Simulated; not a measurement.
# TmN5H15, a composed functional: a self-consistent calculation at fixed positions

Program: an electronic-structure code (development build), plane waves with its own PAW datasets. The system is an isolated atom, molecule or cluster in a periodic box.

## Input

Lengths are in Å, energies in eV and positions fractional. Keys for the starting density, mixing and convergence are left out.

```yaml
crystal:
  lattice:
    - [14.625996, 0.0, 0.0]
    - [0.0, 14.625996, 0.0]
    - [0.0, 0.0, 14.625996]
  atoms:
    - { symbol: Tm, position: [0.5, 0.5, 0.5] }
    - { symbol: "N", position: [0.679604263, 0.5, 0.5] }
    - { symbol: H, position: [0.704710245, 0.5, 0.56506301] }
    - { symbol: H, position: [0.704710245, 0.44365378, 0.467468495] }
    - { symbol: H, position: [0.704710245, 0.55634622, 0.467468495] }
    - { symbol: "N", position: [0.410197868, 0.655541855, 0.5] }
    - { symbol: H, position: [0.397644877, 0.677284273, 0.56506301] }
    - { symbol: H, position: [0.446442135, 0.705457383, 0.467468495] }
    - { symbol: H, position: [0.34884762, 0.649111163, 0.467468495] }
    - { symbol: "N", position: [0.410197868, 0.344458145, 0.5] }
    - { symbol: H, position: [0.397644877, 0.322715727, 0.56506301] }
    - { symbol: H, position: [0.34884762, 0.350888837, 0.467468495] }
    - { symbol: H, position: [0.446442135, 0.294542617, 0.467468495] }
    - { symbol: "N", position: [0.5, 0.5, 0.679604263] }
    - { symbol: H, position: [0.5, 0.56506301, 0.704710245] }
    - { symbol: H, position: [0.44365378, 0.467468495, 0.704710245] }
    - { symbol: H, position: [0.55634622, 0.467468495, 0.704710245] }
    - { symbol: "N", position: [0.5, 0.5, 0.320395737] }
    - { symbol: H, position: [0.5, 0.56506301, 0.295289755] }
    - { symbol: H, position: [0.55634622, 0.467468495, 0.295289755] }
    - { symbol: H, position: [0.44365378, 0.467468495, 0.295289755] }
kpoints:
  mp_grid: { grid: [1, 1, 1], shift: [0.0, 0.0, 0.0] }
magnetization:
  spin_polarized: false
scf:
  occupations: { method: fermi_dirac }
  lower_state_search: standard
hamiltonian:
  pseudopotentials: { kind: paw }
  xc: { exchange: r2scan, correlation: pbe }
basis:
  ecutwfc: 500
```

## Result

- Free energy: -15089.5596 eV per cell, -718.5505 eV per atom (its zero depends on the PAW datasets)
- Energy extrapolated to zero smearing: -15089.3958 eV per cell
- Valence electrons: 63
- k-points at the start of the run: 1
- Spin: not polarised

Electrons near each atom are the smooth valence density's integral over a sphere (radii in Å: Tm 1.40, N 1.02, H 0.66). The spheres may overlap, only waves up to 11 Å⁻¹ are summed, and the values aren't ionic charges.

| Atom | Electrons |
|---|---|
| Tm 1 | 20.83 |
| N 2 | 5.49 |
| H 3 | 0.95 |
| H 4 | 0.95 |
| H 5 | 0.95 |
| N 6 | 5.49 |
| H 7 | 0.96 |
| H 8 | 0.95 |
| H 9 | 0.95 |
| N 10 | 5.49 |
| H 11 | 0.96 |
| H 12 | 0.95 |
| H 13 | 0.95 |
| N 14 | 5.49 |
| H 15 | 0.95 |
| H 16 | 0.95 |
| H 17 | 0.95 |
| N 18 | 5.49 |
| H 19 | 0.95 |
| H 20 | 0.95 |
| H 21 | 0.95 |

Long-wave Fourier components of the smooth valence density, as its integral over the cell times exp(-iG·r), in electrons:

| h k l | d, Å | Re | Im |
|---|---|---|---|
| 0 0 1 | 14.626 | -51.5 | -0.03 |
| 0 1 0 | 14.626 | -53.6 | -0.02 |
| 1 0 0 | 14.626 | -53.6 | -1.36 |
| 0 1 1 | 10.342 | 42.9 | 0.00 |
| 0 1 -1 | 10.342 | 42.9 | 0.02 |
| 1 0 1 | 10.342 | 42.9 | 1.30 |
| 1 0 -1 | 10.342 | 42.9 | 1.32 |
| 1 1 0 | 10.342 | 46.0 | -2.43 |
| 1 -1 0 | 10.342 | 46.0 | -2.37 |
| 1 1 1 | 8.444 | -36.0 | 2.37 |
| 1 1 -1 | 8.444 | -36.1 | 2.31 |
| 1 -1 1 | 8.444 | -36.0 | 2.35 |
| 1 -1 -1 | 8.444 | -36.1 | 2.29 |
| 0 0 2 | 7.313 | 31.6 | 0.15 |

This state isn't known to be the ground state.
